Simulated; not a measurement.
# PdLi2FO, PBEsol with spin-orbit coupling: a self-consistent calculation at fixed positions

Program: an electronic-structure code (development build), plane waves with its own PAW datasets. The cell is a crystal's, with a point defect. It was generated, and needn't be a real material.

## Input

Lengths are in Å, energies in eV and positions fractional. Keys for the starting density, mixing and convergence are left out.

```yaml
crystal:
  lattice:
    - [-0.006297, 3.074179, 0.005909]
    - [3.850796, -0.007916, 0.000421]
    - [1.921724, 1.523842, -4.819931]
  atoms:
    - { symbol: Pd, position: [0.959997, 0.96691, 0.976333], spin: 1, spin_axis: [0.35535, 0.28177, -0.89125] }
    - { symbol: Li, position: [0.375448, 0.285259, 0.3921] }
    - { symbol: Li, position: [0.690392, 0.697365, 0.548859] }
    - { symbol: F, position: [0.566261, 0.159384, 0.686867] }
    - { symbol: O, position: [0.393763, 0.897241, 0.24511] }
kpoints:
  mp_grid: { grid: [6, 5, 4], shift: [0.5, 0.5, 0.5] }
magnetization:
  noncollinear: true
  spin_orbit: true
scf:
  occupations: { method: fermi_dirac, width: 0.0138 }
hamiltonian:
  pseudopotentials: { kind: paw_fr }
  xc: pbesol
basis:
  ecutwfc: 420
```

## Result

- Free energy: -8676.4976 eV per cell, -1735.2995 eV per atom (its zero depends on the PAW datasets)
- Energy extrapolated to zero smearing: -8676.4974 eV per cell
- Valence electrons: 37
- k-points at the start of the run: 120
- Spin: spinor wavefunctions
- Total spin moment of the cell: about (0.1, 0.3, -0.8) μB

Electrons near each atom are the smooth valence density's integral over a sphere (radii in Å: Pd 1.40, Li 1.40, F 0.96, O 0.95). The spheres may overlap, only waves up to 11 Å⁻¹ are summed, and the values aren't ionic charges. The spin moments are the program's own, under a smooth weight round each atom that overlaps its neighbours', so an atom can show some of a neighbour's spin and they needn't add up to the total.

| Atom | Electrons | Spin moment (x, y, z), μB |
|---|---|---|
| Pd 1 | 17.66 | 0.08, 0.20, -0.51 |
| Li 2 | 3.74 | 0.01, 0.01, -0.03 |
| Li 3 | 3.21 | 0.01, 0.01, -0.03 |
| F 4 | 6.78 | 0.02, 0.05, -0.12 |
| O 5 | 5.69 | 0.04, 0.09, -0.23 |

Long-wave Fourier components of the smooth valence density, as its integral over the cell times exp(-iG·r), in electrons:

| h k l | d, Å | Re | Im |
|---|---|---|---|
| 0 0 1 | 4.823 | 8.58 | 1.84 |
| 0 1 0 | 3.577 | 18.7 | 0.68 |
| 0 1 1 | 3.576 | 17.7 | 5.30 |
| 1 0 0 | 2.932 | 0.78 | 2.66 |
| 1 0 1 | 2.926 | 8.01 | 2.56 |
| 0 1 -1 | 2.468 | 4.92 | 2.58 |
| 0 1 2 | 2.468 | 2.74 | 4.13 |
| 0 0 2 | 2.412 | 3.82 | -0.08 |
| 1 -1 0 | 2.407 | 4.85 | -3.15 |
| 1 1 1 | 2.398 | 3.17 | 3.89 |
| 1 0 -1 | 2.226 | 16.7 | 0.07 |
| 1 0 2 | 2.218 | 15.2 | 8.61 |
| 1 -1 -1 | 2.156 | 5.55 | 1.00 |
| 1 -1 1 | 2.151 | 8.45 | 2.74 |

This state isn't known to be the ground state.
